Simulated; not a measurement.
# F2Br3Li7, PBE: a self-consistent calculation at fixed positions

Program: an electronic-structure code (development build), plane waves with its own PAW datasets. The cell is disordered. It was generated, and needn't be a real material.

## Input

Lengths are in Å, energies in eV and positions fractional. Keys for the starting density, mixing and convergence are left out.

```yaml
crystal:
  lattice:
    - [5.581161, -1.262779, -2.109365]
    - [-0.69322, 5.848806, -0.909355]
    - [0.57029, -0.601266, 5.983076]
  atoms:
    - { symbol: F, position: [0.540203, 0.144973, 0.013736] }
    - { symbol: F, position: [0.060806, 0.541766, 0.622532] }
    - { symbol: Br, position: [0.801965, 0.174491, 0.607557] }
    - { symbol: Br, position: [0.619187, 0.867751, 0.172065] }
    - { symbol: Li, position: [0.426865, 0.619368, 0.594719] }
    - { symbol: Li, position: [0.051872, 0.19576, 0.306412] }
    - { symbol: Li, position: [0.255148, 0.190512, 0.742961] }
    - { symbol: Li, position: [0.191091, 0.890601, 0.996677] }
    - { symbol: Li, position: [0.699284, 0.492551, 0.919145] }
    - { symbol: Br, position: [0.115576, 0.451934, 0.030712] }
    - { symbol: Li, position: [0.10432, 0.787837, 0.381861] }
    - { symbol: Li, position: [0.703932, 0.46119, 0.356767] }
kpoints:
  mp_grid: { grid: [3, 4, 3], shift: [0.0, 0.0, 0.0] }
magnetization:
  spin_polarized: false
scf:
  occupations: { method: fermi_dirac }
  lower_state_search: "off"
hamiltonian:
  pseudopotentials: { kind: paw }
  xc: pbe
basis:
  ecutwfc: 420
```

## Result

- Free energy: -11402.9741 eV per cell, -950.2478 eV per atom (its zero depends on the PAW datasets)
- Energy extrapolated to zero smearing: -11402.9500 eV per cell
- Valence electrons: 56
- k-points at the start of the run: 19
- Spin: not polarised

Electrons near each atom are the smooth valence density's integral over a sphere (radii in Å: F 0.96, Br 1.40, Li 1.40). The spheres may overlap, only waves up to 11 Å⁻¹ are summed, and the values aren't ionic charges.

| Atom | Electrons |
|---|---|
| F 1 | 6.69 |
| F 2 | 6.68 |
| Br 3 | 6.29 |
| Br 4 | 6.21 |
| Li 5 | 2.49 |
| Li 6 | 2.76 |
| Li 7 | 2.73 |
| Li 8 | 2.59 |
| Li 9 | 2.75 |
| Br 10 | 6.24 |
| Li 11 | 2.65 |
| Li 12 | 2.58 |

Long-wave Fourier components of the smooth valence density, as its integral over the cell times exp(-iG·r), in electrons:

| h k l | d, Å | Re | Im |
|---|---|---|---|
| 1 0 0 | 5.576 | 2.82 | 1.03 |
| 0 0 1 | 5.518 | 3.68 | 0.69 |
| 0 1 0 | 5.414 | -3.63 | -5.76 |
| 1 -1 0 | 4.777 | -13.9 | 3.95 |
| 1 0 -1 | 4.770 | -12.6 | -5.05 |
| 0 1 -1 | 4.761 | 0.72 | 3.15 |
| 1 -1 1 | 3.654 | -0.24 | -7.57 |
| 1 1 -1 | 3.588 | -5.00 | 1.58 |
| 1 -1 -1 | 3.571 | -1.89 | -0.87 |
| 1 0 1 | 3.409 | -6.33 | 2.92 |
| 1 1 0 | 3.357 | -5.20 | 4.21 |
| 0 1 1 | 3.337 | 8.40 | -8.23 |
| 2 -1 0 | 2.913 | -3.01 | 2.62 |
| 2 0 -1 | 2.894 | 5.54 | -4.47 |

This state isn't known to be the ground state.
